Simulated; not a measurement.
# Ru6S6, PBEsol: a self-consistent calculation at fixed positions

Program: an electronic-structure code (development build), plane waves with its own PAW datasets. The cell is a known structure type with other elements put in, at an estimated volume. It was generated, and needn't be a real material.

## Input

Lengths are in Å, energies in eV and positions fractional. Keys for the starting density, mixing and convergence are left out.

```yaml
crystal:
  lattice:
    - [3.21136817, 5.19964644, 0.0]
    - [-5.20757527, 0.98375152, 3.04345034]
    - [3.21136817, -4.21589492, 3.04345034]
  atoms:
    - { symbol: Ru, position: [0.165, 0.165, 0.835] }
    - { symbol: Ru, position: [0.665, 0.665, 0.335] }
    - { symbol: Ru, position: [0.335, 0.665, 0.665] }
    - { symbol: Ru, position: [0.835, 0.165, 0.165] }
    - { symbol: Ru, position: [0.165, 0.835, 0.165] }
    - { symbol: Ru, position: [0.665, 0.335, 0.665] }
    - { symbol: S, position: [0.485, 0.215, 0.215] }
    - { symbol: S, position: [0.985, 0.715, 0.715] }
    - { symbol: S, position: [0.215, 0.485, 0.215] }
    - { symbol: S, position: [0.715, 0.985, 0.715] }
    - { symbol: S, position: [0.215, 0.215, 0.485] }
    - { symbol: S, position: [0.715, 0.715, 0.985] }
kpoints:
  mp_grid: { grid: [4, 4, 4], shift: [0.5, 0.5, 0.5] }
magnetization:
  spin_polarized: false
scf:
  occupations: { method: fermi_dirac }
hamiltonian:
  pseudopotentials: { kind: paw }
  xc: pbesol
basis:
  ecutwfc: 420
```

## Result

- Free energy: -40204.4580 eV per cell, -3350.3715 eV per atom (its zero depends on the PAW datasets)
- Energy extrapolated to zero smearing: -40204.2385 eV per cell
- Valence electrons: 132
- k-points at the start of the run: 10
- Spin: not polarised

Electrons near each atom are the smooth valence density's integral over a sphere (radii in Å: Ru 1.40, S 1.32). The spheres may overlap, only waves up to 11 Å⁻¹ are summed, and the values aren't ionic charges.

| Atom | Electrons |
|---|---|
| Ru 1 | 15.33 |
| Ru 2 | 15.33 |
| Ru 3 | 15.33 |
| Ru 4 | 15.33 |
| Ru 5 | 15.33 |
| Ru 6 | 15.33 |
| S 7 | 5.75 |
| S 8 | 5.75 |
| S 9 | 5.75 |
| S 10 | 5.75 |
| S 11 | 5.75 |
| S 12 | 5.75 |

Long-wave Fourier components of the smooth valence density, as its integral over the cell times exp(-iG·r), in electrons:

| h k l | d, Å | Re | Im |
|---|---|---|---|
| 0 1 -1 | 4.948 | 7.40 | 0.00 |
| 1 0 -1 | 4.948 | 7.40 | 0.00 |
| 1 -1 0 | 4.948 | 7.40 | 0.00 |
| 0 1 1 | 3.043 | 21.9 | -9.43 |
| 1 0 1 | 3.043 | 21.9 | -9.43 |
| 1 1 0 | 3.043 | 21.9 | -9.43 |
| 1 1 -2 | 2.857 | -33.3 | 37.4 |
| 1 -2 1 | 2.857 | -33.3 | 37.4 |
| 2 -1 -1 | 2.857 | -33.3 | -37.4 |
| 0 0 2 | 2.592 | -27.0 | -17.3 |
| 2 0 0 | 2.592 | -27.0 | -17.3 |
| 0 2 0 | 2.592 | -27.0 | -17.3 |
| 0 2 -2 | 2.474 | -4.53 | 0.00 |
| 2 0 -2 | 2.474 | -4.53 | 0.00 |

This state isn't known to be the ground state.
